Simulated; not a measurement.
# S4Cs2Pd3, HSE06: a self-consistent calculation at fixed positions

Program: an electronic-structure code (development build), plane waves with its own PAW datasets. The cell is strained, with displaced atoms. It was generated, and needn't be a real material.

## Input

Lengths are in Å, energies in eV and positions fractional. Keys for the starting density, mixing and convergence are left out.

```yaml
crystal:
  lattice:
    - [3.14406, 0.03176, 5.291813]
    - [3.243497, -6.906834, -0.099969]
    - [3.183747, -0.103008, -5.313785]
  atoms:
    - { symbol: S, position: [0.557581, 0.223035, 0.178509] }
    - { symbol: S, position: [0.228673, 0.231173, 0.567658] }
    - { symbol: S, position: [0.414282, 0.798107, 0.769612] }
    - { symbol: S, position: [0.723214, 0.767221, 0.396153] }
    - { symbol: Cs, position: [0.154669, 0.676901, 0.167028] }
    - { symbol: Cs, position: [0.828189, 0.331412, 0.867776] }
    - { symbol: Pd, position: [0.467386, 0.016962, 0.4832] }
    - { symbol: Pd, position: [0.995147, 0.976218, 0.520331] }
    - { symbol: Pd, position: [0.463848, 0.992903, 0.988001] }
kpoints:
  mp_grid: { grid: [2, 2, 2], shift: [0, 0, 0] }
magnetization:
  spin_polarized: false
scf:
  occupations: { method: fermi_dirac }
hamiltonian:
  pseudopotentials: { kind: paw }
  xc: hse06
basis:
  ecutwfc: 420
```

## Result

The hybrid ran on the mesh above. Its free energy and density were then corrected to a 4×3×4 mesh, by adding the change that a PBE run showed between the two meshes.

- Free energy: -35894.2298 eV per cell, -3988.2478 eV per atom (its zero depends on the PAW datasets)
- Valence electrons: 96
- k-points at the start of the run: 8
- Spin: not polarised

Electrons near each atom are the smooth valence density's integral over a sphere (radii in Å: S 1.32, Cs 1.40, Pd 1.40). The spheres may overlap, only waves up to 11 Å⁻¹ are summed, and the values aren't ionic charges.

| Atom | Electrons |
|---|---|
| S 1 | 5.39 |
| S 2 | 5.43 |
| S 3 | 5.71 |
| S 4 | 5.42 |
| Cs 5 | 6.70 |
| Cs 6 | 6.71 |
| Pd 7 | 17.44 |
| Pd 8 | 17.45 |
| Pd 9 | 17.81 |

Long-wave Fourier components of the smooth valence density, as the integral over the cell of the density times exp(-iG·r), in electrons:

| h k l | d, Å | Re | Im |
|---|---|---|---|
| 0 1 0 | 6.868 | 46.0 | 1.40 |
| 1 0 -1 | 5.301 | -14.2 | -1.03 |
| 0 1 1 | 5.123 | -14.5 | 0.46 |
| 1 1 0 | 5.050 | -15.8 | -4.04 |
| 1 0 0 | 5.028 | -16.8 | -6.45 |
| 0 0 1 | 5.009 | -13.5 | 0.22 |
| 1 -1 -1 | 4.250 | -22.5 | -0.02 |
| 1 1 -1 | 4.146 | -17.3 | -6.42 |
| 0 2 1 | 3.563 | -19.1 | 3.32 |
| 1 2 0 | 3.508 | -15.5 | -0.25 |
| 1 -1 0 | 3.486 | -17.5 | -8.21 |
| 0 1 -1 | 3.450 | -17.1 | -2.91 |
| 0 2 0 | 3.434 | 21.2 | 3.16 |
| 1 1 1 | 3.163 | 5.42 | -0.40 |

This state isn't known to be the ground state.
